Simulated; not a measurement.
# O6Cl4Ge2F, PBE: a self-consistent calculation at fixed positions

Program: an electronic-structure code (development build), plane waves with its own PAW datasets. The cell is a crystal's, with a point defect. It was generated, and needn't be a real material.

## Input

Lengths are in Å, energies in eV and positions fractional. Keys for the starting density, mixing and convergence are left out.

```yaml
crystal:
  lattice:
    - [6.47048, -0.008564, 0.005646]
    - [3.242721, -5.647913, 0.025553]
    - [-0.004464, 0.020572, -5.101481]
  atoms:
    - { symbol: O, position: [0.429703, 0.704967, 0.015433] }
    - { symbol: O, position: [0.568584, 0.276336, 0.494229] }
    - { symbol: O, position: [0.82941, 0.739779, 0.539135] }
    - { symbol: O, position: [0.157591, 0.262562, 0.008795] }
    - { symbol: Cl, position: [0.47985, 0.65416, 0.43983] }
    - { symbol: Cl, position: [0.497165, 0.339653, 0.974764] }
    - { symbol: Cl, position: [0.829122, 0.642483, 0.928032] }
    - { symbol: Cl, position: [0.15541, 0.357696, 0.440699] }
    - { symbol: Ge, position: [0.122419, 0.014189, 0.885772] }
    - { symbol: Ge, position: [0.860616, 0.981425, 0.360784] }
    - { symbol: O, position: [0.147965, 0.003939, 0.496941] }
    - { symbol: O, position: [0.857766, 0.992924, 0.029565] }
    - { symbol: F, position: [0.527338, 0.945877, 0.133795] }
kpoints:
  mp_grid: { grid: [3, 3, 4], shift: [0.0, 0.5, 0.5] }
magnetization:
  spin_polarized: false
scf:
  occupations: { method: fermi_dirac }
  lower_state_search: "off"
hamiltonian:
  pseudopotentials: { kind: paw }
  xc: pbe
basis:
  ecutwfc: 420
```

## Result

- Free energy: -17098.9355 eV per cell, -1315.3027 eV per atom (its zero depends on the PAW datasets)
- Energy extrapolated to zero smearing: -17098.7392 eV per cell
- Valence electrons: 99
- k-points at the start of the run: 18
- Spin: not polarised

Electrons near each atom are the smooth valence density's integral over a sphere (radii in Å: O 0.95, Cl 1.28, Ge 1.40, F 0.96). The spheres may overlap, only waves up to 11 Å⁻¹ are summed, and the values aren't ionic charges.

| Atom | Electrons |
|---|---|
| O 1 | 5.33 |
| O 2 | 5.36 |
| O 3 | 5.42 |
| O 4 | 5.44 |
| Cl 5 | 5.95 |
| Cl 6 | 5.94 |
| Cl 7 | 5.94 |
| Cl 8 | 5.94 |
| Ge 9 | 13.31 |
| Ge 10 | 13.81 |
| O 11 | 5.51 |
| O 12 | 5.75 |
| F 13 | 6.57 |

Long-wave Fourier components of the smooth valence density, as its integral over the cell times exp(-iG·r), in electrons:

| h k l | d, Å | Re | Im |
|---|---|---|---|
| 0 1 0 | 5.644 | 24.5 | 2.24 |
| 1 1 0 | 5.620 | 6.80 | 0.09 |
| 1 0 0 | 5.607 | 6.93 | 1.51 |
| 0 0 1 | 5.101 | 5.71 | -7.64 |
| 0 1 -1 | 3.800 | 3.31 | 5.13 |
| 1 1 -1 | 3.788 | -12.0 | -12.4 |
| 1 0 1 | 3.778 | 5.25 | -2.00 |
| 0 1 1 | 3.769 | 5.43 | -6.66 |
| 1 0 -1 | 3.769 | -10.5 | -12.9 |
| 1 1 1 | 3.767 | 7.71 | -9.10 |
| 1 2 0 | 3.256 | 20.6 | -0.67 |
| 1 -1 0 | 3.249 | 27.7 | 4.00 |
| 2 1 0 | 3.235 | -23.8 | -2.49 |
| 0 2 0 | 2.822 | 10.9 | 3.17 |

This state isn't known to be the ground state.
